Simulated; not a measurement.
# CaVO2, a composed functional: a self-consistent calculation at fixed positions

Program: an electronic-structure code (development build), plane waves with its own PAW datasets. The cell is a known structure type with other elements put in, at an estimated volume. It was generated, and needn't be a real material.

## Input

Lengths are in Å, energies in eV and positions fractional. Keys for the starting density, mixing and convergence are left out.

```yaml
crystal:
  lattice:
    - [3.968107, 0.0, 0.0]
    - [0.0, 3.968107, 0.0]
    - [0.0, 0.0, 3.420987]
  atoms:
    - { symbol: Ca, position: [0.5, 0.5, 0.5] }
    - { symbol: V, position: [0.0, 0.0, 0.0], spin: 2.0 }
    - { symbol: O, position: [0.5, 0.0, 0.0] }
    - { symbol: O, position: [0.0, 0.5, 0.0] }
kpoints:
  mp_grid: { grid: [5, 5, 5], shift: [0, 0, 0] }
magnetization:
  spin_polarized: true
scf:
  occupations: { method: fermi_dirac }
hamiltonian:
  pseudopotentials: { kind: paw }
  xc:
    exchange: pbe
    correlation: pbe
    exx: { coeff: 0.382, omega: 0.137 }
basis:
  ecutwfc: 420
```

## Result

- Free energy: -5868.2424 eV per cell, -1467.0606 eV per atom (its zero depends on the PAW datasets)
- Energy extrapolated to zero smearing: -5868.2320 eV per cell
- Valence electrons: 35
- k-points at the start of the run: 18
- Spin: collinear
- Total spin moment of the cell: about 2.2 μB

Electrons near each atom are the smooth valence density's integral over a sphere (radii in Å: Ca 1.40, V 1.40, O 0.95). The spheres may overlap, only waves up to 11 Å⁻¹ are summed, and the values aren't ionic charges. The spin moments are the program's own, from other spheres that don't overlap.

| Atom | Electrons | Spin moment, μB |
|---|---|---|
| Ca 1 | 8.38 | 0.00 |
| V 2 | 12.56 | 1.58 |
| O 3 | 5.77 | 0.03 |
| O 4 | 5.77 | 0.03 |

Long-wave Fourier components of the smooth valence density, as its integral over the cell times exp(-iG·r), in electrons:

| h k l | d, Å | Re | Im |
|---|---|---|---|
| 0 1 0 | 3.968 | 2.96 | 0.00 |
| 1 0 0 | 3.968 | 2.96 | 0.00 |
| 0 0 1 | 3.421 | 12.5 | 0.00 |
| 1 1 0 | 2.806 | 4.46 | 0.00 |
| 1 -1 0 | 2.806 | 4.46 | 0.00 |
| 0 1 1 | 2.591 | 12.2 | 0.00 |
| 0 1 -1 | 2.591 | 12.2 | 0.00 |
| 1 0 1 | 2.591 | 12.2 | 0.00 |
| 1 0 -1 | 2.591 | 12.2 | 0.00 |
| 1 1 1 | 2.170 | -4.54 | 0.00 |
| 1 1 -1 | 2.170 | -4.54 | 0.00 |
| 1 -1 1 | 2.170 | -4.54 | 0.00 |
| 1 -1 -1 | 2.170 | -4.54 | 0.00 |
| 0 2 0 | 1.984 | 15.4 | 0.00 |

A later search on this cell and these settings reached a state 15 meV per atom lower, so the state above isn't the ground state.
